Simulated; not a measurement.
# Ge2V6, PBE: a self-consistent calculation at fixed positions

Program: an electronic-structure code (development build), plane waves with its own PAW datasets. The cell is disordered. It was generated, and needn't be a real material.

## Input

Lengths are in Å, energies in eV and positions fractional. Keys for the starting density, mixing and convergence are left out.

```yaml
crystal:
  lattice:
    - [3.786686, 2.558831, 0.520511]
    - [-1.383944, 4.242051, 0.662434]
    - [-0.384783, -0.145089, 6.228823]
  atoms:
    - { symbol: Ge, position: [0.728521, 0.065939, 0.600378] }
    - { symbol: Ge, position: [0.543227, 0.87458, 0.091552] }
    - { symbol: V, position: [0.256811, 0.424833, 0.056518] }
    - { symbol: V, position: [0.816283, 0.541792, 0.398046] }
    - { symbol: V, position: [0.074947, 0.986711, 0.295877] }
    - { symbol: V, position: [0.309327, 0.533874, 0.602061] }
    - { symbol: V, position: [0.777743, 0.562259, 0.813417] }
    - { symbol: V, position: [0.188367, 0.03048, 0.795694] }
kpoints:
  mp_grid: { grid: [4, 4, 3], shift: [0.0, 0.0, 0.0] }
magnetization:
  spin_polarized: false
scf:
  occupations: { method: fermi_dirac }
  lower_state_search: "off"
hamiltonian:
  pseudopotentials: { kind: paw }
  xc: pbe
basis:
  ecutwfc: 420
```

## Result

- Free energy: -26061.5991 eV per cell, -3257.6999 eV per atom (its zero depends on the PAW datasets)
- Energy extrapolated to zero smearing: -26061.4120 eV per cell
- Valence electrons: 106
- k-points at the start of the run: 26
- Spin: not polarised

Electrons near each atom are the smooth valence density's integral over a sphere (radii in Å: Ge 1.40, V 1.40). The spheres may overlap, only waves up to 11 Å⁻¹ are summed, and the values aren't ionic charges.

| Atom | Electrons |
|---|---|
| Ge 1 | 13.50 |
| Ge 2 | 13.46 |
| V 3 | 12.18 |
| V 4 | 12.46 |
| V 5 | 12.33 |
| V 6 | 12.41 |
| V 7 | 12.45 |
| V 8 | 12.38 |

Long-wave Fourier components of the smooth valence density, as its integral over the cell times exp(-iG·r), in electrons:

| h k l | d, Å | Re | Im |
|---|---|---|---|
| 0 0 1 | 6.178 | -2.84 | 7.25 |
| 1 0 0 | 4.406 | 2.30 | -0.13 |
| 0 1 0 | 4.281 | 0.26 | 6.47 |
| 0 1 1 | 3.765 | 6.55 | -0.84 |
| 1 1 0 | 3.627 | -5.61 | -6.77 |
| 1 0 1 | 3.601 | -10.7 | -15.1 |
| 1 0 -1 | 3.573 | -7.05 | -9.92 |
| 0 1 -1 | 3.315 | -2.65 | 6.39 |
| 1 1 1 | 3.308 | -18.7 | -6.04 |
| 0 0 2 | 3.089 | -1.95 | -8.50 |
| 1 1 -1 | 2.974 | -13.2 | -12.2 |
| 1 -1 0 | 2.710 | 6.99 | 4.43 |
| 0 1 2 | 2.683 | -13.8 | -7.52 |
| 1 -1 -1 | 2.559 | 1.40 | 3.86 |

This state isn't known to be the ground state.
